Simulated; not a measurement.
# SbBa2O6Nd, PBE: a self-consistent calculation at fixed positions

Program: an electronic-structure code (development build), plane waves with its own PAW datasets. The cell is a slab in vacuum. It was generated, and needn't be a real material.

## Input

Lengths are in Å, energies in eV and positions fractional. Keys for the starting density, mixing and convergence are left out.

```yaml
crystal:
  lattice:
    - [6.009582, 0.0, 0.0]
    - [3.005191, -5.381422, 0.0]
    - [0.0, 0.0, 20.73252637]
  atoms:
    - { symbol: Sb, position: [0.115291, 0.117904, 0.47925848] }
    - { symbol: Ba, position: [0.472776, 0.439944, 0.52839211] }
    - { symbol: Ba, position: [0.787283, 0.793818, 0.4099838] }
    - { symbol: O, position: [0.428149, 0.962143, 0.52760646] }
    - { symbol: O, position: [0.982741, 0.428903, 0.53303776] }
    - { symbol: O, position: [0.813565, 0.278791, 0.41648946] }
    - { symbol: O, position: [0.272648, 0.824354, 0.41977495] }
    - { symbol: O, position: [0.30354, 0.262914, 0.41749558] }
    - { symbol: O, position: [0.963168, 0.9722, 0.53013838] }
    - { symbol: Nd, position: [0.792253, 0.797939, 0.5900162] }
kpoints:
  mp_grid: { grid: [4, 4, 1], shift: [0.0, 0.0, 0.0] }
magnetization:
  spin_polarized: false
scf:
  occupations: { method: fermi_dirac }
  lower_state_search: "off"
hamiltonian:
  pseudopotentials: { kind: paw }
  xc: pbe
efield:
  axis: 3
  dipole_correction: true
  amplitude: 0.184
basis:
  ecutwfc: 420
```

## Result

- Free energy: -29120.6340 eV per cell, -2912.0634 eV per atom (its zero depends on the PAW datasets)
- Energy extrapolated to zero smearing: -29120.2361 eV per cell
- Valence electrons: 85
- k-points at the start of the run: 10
- Spin: not polarised

Electrons near each atom are the smooth valence density's integral over a sphere (radii in Å: Sb 1.40, Ba 1.40, O 0.95, Nd 1.40). The spheres may overlap, only waves up to 11 Å⁻¹ are summed, and the values aren't ionic charges.

| Atom | Electrons |
|---|---|
| Sb 1 | 13.96 |
| Ba 2 | 7.33 |
| Ba 3 | 7.28 |
| O 4 | 5.70 |
| O 5 | 5.65 |
| O 6 | 5.52 |
| O 7 | 5.55 |
| O 8 | 5.46 |
| O 9 | 5.76 |
| Nd 10 | 11.66 |

Long-wave Fourier components of the smooth valence density, as its integral over the cell times exp(-iG·r), in electrons:

| h k l | d, Å | Re | Im |
|---|---|---|---|
| 0 0 1 | 20.733 | -77.3 | -3.72 |
| 0 0 2 | 10.366 | 57.0 | 5.89 |
| 0 0 3 | 6.911 | -31.5 | -5.35 |
| 0 1 0 | 5.381 | 14.5 | -0.64 |
| 1 1 0 | 5.247 | -7.22 | -8.13 |
| 1 0 0 | 5.247 | 12.1 | 0.90 |
| 0 1 1 | 5.209 | -19.2 | 1.10 |
| 0 1 -1 | 5.209 | -7.90 | 3.21 |
| 0 0 4 | 5.183 | 8.56 | 1.90 |
| 1 1 1 | 5.087 | 1.00 | 5.12 |
| 1 1 -1 | 5.087 | 10.1 | 12.5 |
| 1 0 1 | 5.087 | -16.9 | 0.76 |
| 1 0 -1 | 5.087 | -5.89 | 0.93 |
| 0 1 2 | 4.776 | 20.5 | -3.87 |

This state isn't known to be the ground state.
